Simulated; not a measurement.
# Ag4S4Hg2, PBE: a self-consistent calculation at fixed positions

Program: an electronic-structure code (development build), plane waves with its own PAW datasets. The cell is a crystal's, with a point defect. It was generated, and needn't be a real material.

## Input

Lengths are in Å, energies in eV and positions fractional. Keys for the starting density, mixing and convergence are left out.

```yaml
crystal:
  lattice:
    - [4.156739, -0.005314, 0.012527]
    - [-0.010531, 8.267303, -0.023506]
    - [-1.974102, -0.01592, 6.442995]
  atoms:
    - { symbol: Ag, position: [0.625836, 0.143738, 0.417657] }
    - { symbol: Ag, position: [0.357961, 0.655, 0.072573] }
    - { symbol: S, position: [0.370899, 0.852886, 0.598188] }
    - { symbol: Ag, position: [0.619031, 0.354103, 0.920189] }
    - { symbol: Hg, position: [0.99062, 0.004139, 0.98782] }
    - { symbol: Hg, position: [0.989471, 0.498337, 0.498575] }
    - { symbol: Ag, position: [0.187088, 0.371215, 0.233517] }
    - { symbol: S, position: [0.797483, 0.868561, 0.268217] }
    - { symbol: S, position: [0.80965, 0.629908, 0.771729] }
    - { symbol: S, position: [0.177445, 0.127709, 0.732937] }
kpoints:
  mp_grid: { grid: [5, 2, 3], shift: [0.0, 0.5, 0.0] }
magnetization:
  spin_polarized: false
scf:
  occupations: { method: fermi_dirac }
  lower_state_search: "off"
hamiltonian:
  pseudopotentials: { kind: paw }
  xc: pbe
basis:
  ecutwfc: 420
```

## Result

- Free energy: -61593.9869 eV per cell, -6159.3987 eV per atom (its zero depends on the PAW datasets)
- Energy extrapolated to zero smearing: -61593.9185 eV per cell
- Valence electrons: 140
- k-points at the start of the run: 15
- Spin: not polarised

Electrons near each atom are the smooth valence density's integral over a sphere (radii in Å: Ag 1.40, S 1.32, Hg 1.40). The spheres may overlap, only waves up to 11 Å⁻¹ are summed, and the values aren't ionic charges.

| Atom | Electrons |
|---|---|
| Ag 1 | 17.92 |
| Ag 2 | 17.94 |
| S 3 | 4.95 |
| Ag 4 | 17.93 |
| Hg 5 | 18.60 |
| Hg 6 | 18.65 |
| Ag 7 | 18.17 |
| S 8 | 5.14 |
| S 9 | 5.19 |
| S 10 | 5.25 |

Long-wave Fourier components of the smooth valence density, as its integral over the cell times exp(-iG·r), in electrons:

| h k l | d, Å | Re | Im |
|---|---|---|---|
| 0 1 0 | 8.267 | -15.3 | -18.7 |
| 0 0 1 | 6.449 | 12.7 | -15.9 |
| 0 1 -1 | 5.099 | 7.93 | 2.41 |
| 0 1 1 | 5.071 | -1.48 | 13.3 |
| 0 2 0 | 4.134 | 15.2 | 0.38 |
| 1 0 0 | 3.978 | 6.61 | -1.71 |
| 1 0 -1 | 3.934 | 7.00 | -9.37 |
| 1 -1 0 | 3.590 | -9.66 | 8.99 |
| 1 1 0 | 3.579 | 11.2 | 15.0 |
| 1 -1 -1 | 3.553 | 8.48 | 0.27 |
| 1 1 -1 | 3.551 | 30.2 | -18.3 |
| 0 2 -1 | 3.489 | -7.20 | 6.17 |
| 0 2 1 | 3.471 | -1.46 | 12.4 |
| 0 0 2 | 3.224 | 27.7 | 9.78 |

This state isn't known to be the ground state.
